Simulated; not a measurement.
# H2O2CoC2, revPBE: a self-consistent calculation at fixed positions

Program: an electronic-structure code (development build), plane waves with its own PAW datasets. The cell is a known structure type with other elements put in, at an estimated volume. It was generated, and needn't be a real material.

## Input

Lengths are in Å, energies in eV and positions fractional. Keys for the starting density, mixing and convergence are left out.

```yaml
crystal:
  lattice:
    - [2.659805, 0.0, 0.0]
    - [-1.329902, 2.303462, 0.0]
    - [0.0, 0.0, 28.272352]
  atoms:
    - { symbol: H, position: [0.66667, 0.33333, 0.38533] }
    - { symbol: O, position: [0.66667, 0.33333, 0.41826] }
    - { symbol: Co, position: [0.0, 0.0, 0.45852] }
    - { symbol: O, position: [0.33333, 0.66667, 0.49822] }
    - { symbol: H, position: [0.33333, 0.66667, 0.53125] }
    - { symbol: C, position: [0.33333, 0.66667, 0.61751] }
    - { symbol: C, position: [0.66667, 0.33333, 0.6175] }
kpoints:
  mp_grid: { grid: [8, 8, 1], shift: [0.0, 0.0, 0.0] }
magnetization:
  spin_polarized: false
scf:
  occupations: { method: fermi_dirac }
  lower_state_search: "off"
hamiltonian:
  pseudopotentials: { kind: paw }
  xc: revpbe
basis:
  ecutwfc: 420
```

## Result

- Free energy: -6799.2803 eV per cell, -971.3258 eV per atom (its zero depends on the PAW datasets)
- Energy extrapolated to zero smearing: -6799.2142 eV per cell
- Valence electrons: 39
- k-points at the start of the run: 10
- Spin: not polarised

Electrons near each atom are the smooth valence density's integral over a sphere (radii in Å: H 0.66, O 0.95, Co 1.39, C 1.06). The spheres may overlap, only waves up to 11 Å⁻¹ are summed, and the values aren't ionic charges.

| Atom | Electrons |
|---|---|
| H 1 | 1.15 |
| O 2 | 5.99 |
| Co 3 | 18.17 |
| O 4 | 6.00 |
| H 5 | 1.14 |
| C 6 | 4.25 |
| C 7 | 4.25 |

Long-wave Fourier components of the smooth valence density, as its integral over the cell times exp(-iG·r), in electrons:

| h k l | d, Å | Re | Im |
|---|---|---|---|
| 0 0 1 | 28.272 | -35.1 | -2.46 |
| 0 0 2 | 14.136 | 25.2 | 6.35 |
| 0 0 3 | 9.424 | -13.3 | -11.8 |
| 0 0 4 | 7.068 | 3.80 | 17.4 |
| 0 0 5 | 5.654 | 1.10 | -20.7 |
| 0 0 6 | 4.712 | -1.69 | 20.2 |
| 0 0 7 | 4.039 | 0.19 | -15.8 |
| 0 0 8 | 3.534 | 0.88 | 9.18 |
| 0 0 9 | 3.141 | -0.13 | -2.93 |
| 0 0 10 | 2.827 | -2.25 | -1.05 |
| 0 0 11 | 2.570 | 5.01 | 2.25 |
| 0 0 12 | 2.356 | -6.80 | -1.53 |
| 0 1 0 | 2.304 | 5.12 | 0.01 |
| 1 0 0 | 2.304 | 5.12 | -0.01 |

This state isn't known to be the ground state.
